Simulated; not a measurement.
# Bi4Zr4Te4, PBE: a self-consistent calculation at fixed positions

Program: an electronic-structure code (development build), plane waves with its own PAW datasets. The cell is a known structure type with other elements put in, then strained and with its atoms displaced. It was generated, and needn't be a real material.

## Input

Lengths are in Å, energies in eV and positions fractional. Keys for the starting density, mixing and convergence are left out.

```yaml
crystal:
  lattice:
    - [7.504746, 0.05511, -0.05609]
    - [0.034688, 4.663408, 0.034084]
    - [-0.064782, 0.062542, 8.686859]
  atoms:
    - { symbol: Bi, position: [0.260369, 0.242231, 0.114921] }
    - { symbol: Bi, position: [0.23973, 0.770358, 0.612659] }
    - { symbol: Bi, position: [0.744492, 0.259104, 0.404083] }
    - { symbol: Bi, position: [0.724377, 0.727859, 0.880994] }
    - { symbol: Zr, position: [0.541815, 0.209238, 0.698874] }
    - { symbol: Zr, position: [0.980603, 0.772674, 0.212265] }
    - { symbol: Zr, position: [0.026183, 0.303721, 0.832892] }
    - { symbol: Zr, position: [0.474443, 0.753229, 0.284038] }
    - { symbol: Te, position: [0.652495, 0.290929, 0.08688] }
    - { symbol: Te, position: [0.84175, 0.730723, 0.554061] }
    - { symbol: Te, position: [0.143024, 0.256029, 0.437352] }
    - { symbol: Te, position: [0.356738, 0.718831, 0.923334] }
kpoints:
  mp_grid: { grid: [3, 4, 2], shift: [0.0, 0.0, 0.5] }
magnetization:
  spin_polarized: false
scf:
  occupations: { method: fermi_dirac }
  lower_state_search: "off"
hamiltonian:
  pseudopotentials: { kind: paw }
  xc: pbe
basis:
  ecutwfc: 420
```

## Result

- Free energy: -94234.4691 eV per cell, -7852.8724 eV per atom (its zero depends on the PAW datasets)
- Energy extrapolated to zero smearing: -94234.3055 eV per cell
- Valence electrons: 172
- k-points at the start of the run: 12
- Spin: not polarised

Electrons near each atom are the smooth valence density's integral over a sphere (radii in Å: Bi 1.40, Zr 1.40, Te 1.40). The spheres may overlap, only waves up to 11 Å⁻¹ are summed, and the values aren't ionic charges.

| Atom | Electrons |
|---|---|
| Bi 1 | 13.07 |
| Bi 2 | 13.02 |
| Bi 3 | 13.13 |
| Bi 4 | 13.09 |
| Zr 5 | 9.91 |
| Zr 6 | 9.85 |
| Zr 7 | 9.86 |
| Zr 8 | 9.90 |
| Te 9 | 14.25 |
| Te 10 | 14.27 |
| Te 11 | 14.22 |
| Te 12 | 14.26 |

Long-wave Fourier components of the smooth valence density, as its integral over the cell times exp(-iG·r), in electrons:

| h k l | d, Å | Re | Im |
|---|---|---|---|
| 0 0 1 | 8.685 | -0.99 | -1.62 |
| 1 0 0 | 7.503 | -2.74 | 1.78 |
| 1 0 -1 | 5.721 | -19.2 | -1.67 |
| 1 0 1 | 5.636 | -19.1 | -4.17 |
| 0 1 0 | 4.663 | -7.05 | 0.60 |
| 0 0 2 | 4.343 | 12.4 | 1.47 |
| 0 1 1 | 4.133 | -22.7 | -1.87 |
| 0 1 -1 | 4.083 | 11.1 | 1.22 |
| 1 1 0 | 3.987 | -0.64 | -5.65 |
| 1 -1 0 | 3.934 | -1.74 | -2.64 |
| 1 0 -2 | 3.783 | 12.3 | -2.36 |
| 2 0 0 | 3.752 | -24.1 | -6.06 |
| 1 0 2 | 3.734 | -2.87 | 4.58 |
| 1 1 1 | 3.630 | 5.07 | -7.18 |

This state isn't known to be the ground state.
